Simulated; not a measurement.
# BaFeP2O8, r2SCAN: a self-consistent calculation at fixed positions

Program: an electronic-structure code (development build), plane waves with its own PAW datasets. The cell is a known structure type with other elements put in, at an estimated volume. It was generated, and needn't be a real material.

## Input

Lengths are in Å, energies in eV and positions fractional. Keys for the starting density, mixing and convergence are left out.

```yaml
crystal:
  lattice:
    - [3.93453369, 2.51265987, 0.0]
    - [3.93453369, -2.51265987, 0.0]
    - [0.60136019, 0.0, -7.53836316]
  atoms:
    - { symbol: Ba, position: [0.0, 0.0, 0.0] }
    - { symbol: Fe, position: [0.0, 0.0, 0.5] }
    - { symbol: P, position: [0.62946, 0.62946, 0.70768] }
    - { symbol: P, position: [0.37054, 0.37054, 0.29232] }
    - { symbol: O, position: [0.761, 0.281, 0.6888] }
    - { symbol: O, position: [0.719, 0.239, 0.3112] }
    - { symbol: O, position: [0.239, 0.719, 0.3112] }
    - { symbol: O, position: [0.281, 0.761, 0.6888] }
    - { symbol: O, position: [0.7602, 0.7602, 0.5592] }
    - { symbol: O, position: [0.2398, 0.2398, 0.4408] }
    - { symbol: O, position: [0.6872, 0.6872, 0.8838] }
    - { symbol: O, position: [0.3128, 0.3128, 0.1162] }
kpoints:
  mp_grid: { grid: [4, 4, 3], shift: [0.0, 0.0, 0.0] }
magnetization:
  spin_polarized: false
scf:
  occupations: { method: methfessel_paxton, width: 0.2445 }
  lower_state_search: "off"
hamiltonian:
  pseudopotentials: { kind: paw }
  xc: r2scan
basis:
  ecutwfc: 500
```

## Result

- Free energy: -16522.9828 eV per cell, -1376.9152 eV per atom (its zero depends on the PAW datasets)
- Energy extrapolated to zero smearing: -16522.9773 eV per cell
- Valence electrons: 84
- k-points at the start of the run: 17
- Spin: not polarised

Electrons near each atom are the smooth valence density's integral over a sphere (radii in Å: Ba 1.40, Fe 1.40, P 1.39, O 0.95). The spheres may overlap, only waves up to 11 Å⁻¹ are summed, and the values aren't ionic charges.

| Atom | Electrons |
|---|---|
| Ba 1 | 7.36 |
| Fe 2 | 16.44 |
| P 3 | 11.30 |
| P 4 | 11.30 |
| O 5 | 5.98 |
| O 6 | 5.98 |
| O 7 | 5.98 |
| O 8 | 5.98 |
| O 9 | 5.99 |
| O 10 | 5.99 |
| O 11 | 6.02 |
| O 12 | 6.02 |

Long-wave Fourier components of the smooth valence density, as its integral over the cell times exp(-iG·r), in electrons:

| h k l | d, Å | Re | Im |
|---|---|---|---|
| 0 0 1 | 7.538 | -19.7 | 0.00 |
| 0 1 0 | 4.231 | 10.2 | 0.00 |
| 1 0 0 | 4.231 | 10.2 | 0.00 |
| 1 1 0 | 3.922 | 19.8 | 0.00 |
| 0 0 2 | 3.769 | 7.41 | 0.00 |
| 0 1 1 | 3.759 | -23.1 | 0.00 |
| 1 0 1 | 3.759 | -23.1 | 0.00 |
| 0 1 -1 | 3.624 | 3.13 | 0.00 |
| 1 0 -1 | 3.624 | 3.13 | 0.00 |
| 1 1 1 | 3.599 | 2.32 | 0.00 |
| 1 1 -1 | 3.371 | -23.2 | 0.00 |
| 0 1 2 | 2.877 | 15.3 | 0.00 |
| 1 0 2 | 2.877 | 15.3 | 0.00 |
| 1 1 2 | 2.833 | -2.61 | 0.00 |

This state isn't known to be the ground state.
